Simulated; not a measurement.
# Ir2ZrO6Ag3, LDA: a self-consistent calculation at fixed positions

Program: an electronic-structure code (development build), plane waves with its own PAW datasets. The cell is a known structure type with other elements put in, at an estimated volume. It was generated, and needn't be a real material.

## Input

Lengths are in Å, energies in eV and positions fractional. Keys for the starting density, mixing and convergence are left out.

```yaml
crystal:
  lattice:
    - [2.71245, 4.694646, 0.0]
    - [2.71245, -4.694646, 0.0]
    - [1.846602, 0.0, -6.412406]
  atoms:
    - { symbol: Ir, position: [0.3339, 0.6661, 0.0] }
    - { symbol: Ir, position: [0.6661, 0.3339, 0.0] }
    - { symbol: Zr, position: [0.0, 0.0, 0.0] }
    - { symbol: O, position: [0.405, 0.405, 0.81] }
    - { symbol: O, position: [0.595, 0.595, 0.19] }
    - { symbol: O, position: [0.727, 0.063, 0.834] }
    - { symbol: O, position: [0.937, 0.273, 0.166] }
    - { symbol: O, position: [0.273, 0.937, 0.166] }
    - { symbol: O, position: [0.063, 0.727, 0.834] }
    - { symbol: Ag, position: [0.832, 0.168, 0.5] }
    - { symbol: Ag, position: [0.168, 0.832, 0.5] }
    - { symbol: Ag, position: [0.5, 0.5, 0.5] }
kpoints:
  mp_grid: { grid: [4, 4, 3], shift: [0.5, 0.5, 0.5] }
magnetization:
  spin_polarized: false
scf:
  occupations: { method: methfessel_paxton, width: 0.2999 }
  lower_state_search: "off"
hamiltonian:
  pseudopotentials: { kind: paw }
  xc: lda
total_charge: 1
basis:
  ecutwfc: 420
```

## Result

- Free energy: -53119.4096 eV per cell, -4426.6175 eV per atom (its zero depends on the PAW datasets)
- Energy extrapolated to zero smearing: -53119.4151 eV per cell
- Valence electrons: 138
- k-points at the start of the run: 16
- Spin: not polarised

Electrons near each atom are the smooth valence density's integral over a sphere (radii in Å: Ir 1.40, Zr 1.40, O 0.95, Ag 1.40). The spheres may overlap, only waves up to 11 Å⁻¹ are summed, and the values aren't ionic charges.

| Atom | Electrons |
|---|---|
| Ir 1 | 16.02 |
| Ir 2 | 16.02 |
| Zr 3 | 10.29 |
| O 4 | 5.63 |
| O 5 | 5.63 |
| O 6 | 5.65 |
| O 7 | 5.65 |
| O 8 | 5.65 |
| O 9 | 5.65 |
| Ag 10 | 17.96 |
| Ag 11 | 17.96 |
| Ag 12 | 18.20 |

Long-wave Fourier components of the smooth valence density, as its integral over the cell times exp(-iG·r), in electrons:

| h k l | d, Å | Re | Im |
|---|---|---|---|
| 0 0 1 | 6.412 | 3.48 | 0.00 |
| 1 -1 0 | 4.695 | -5.46 | 0.00 |
| 0 1 0 | 4.558 | -5.64 | 0.00 |
| 1 0 0 | 4.558 | -5.64 | 0.00 |
| 0 1 1 | 4.229 | -3.68 | 0.00 |
| 1 0 1 | 4.229 | -3.68 | 0.00 |
| 1 -1 1 | 3.788 | -5.42 | 0.00 |
| 1 -1 -1 | 3.788 | -5.42 | 0.00 |
| 0 1 -1 | 3.352 | -3.34 | 0.00 |
| 1 0 -1 | 3.352 | -3.34 | 0.00 |
| 0 0 2 | 3.206 | 51.1 | 0.00 |
| 0 1 2 | 2.984 | -3.46 | 0.00 |
| 1 0 2 | 2.984 | -3.46 | 0.00 |
| 1 1 1 | 2.688 | -29.3 | 0.00 |

This state isn't known to be the ground state.
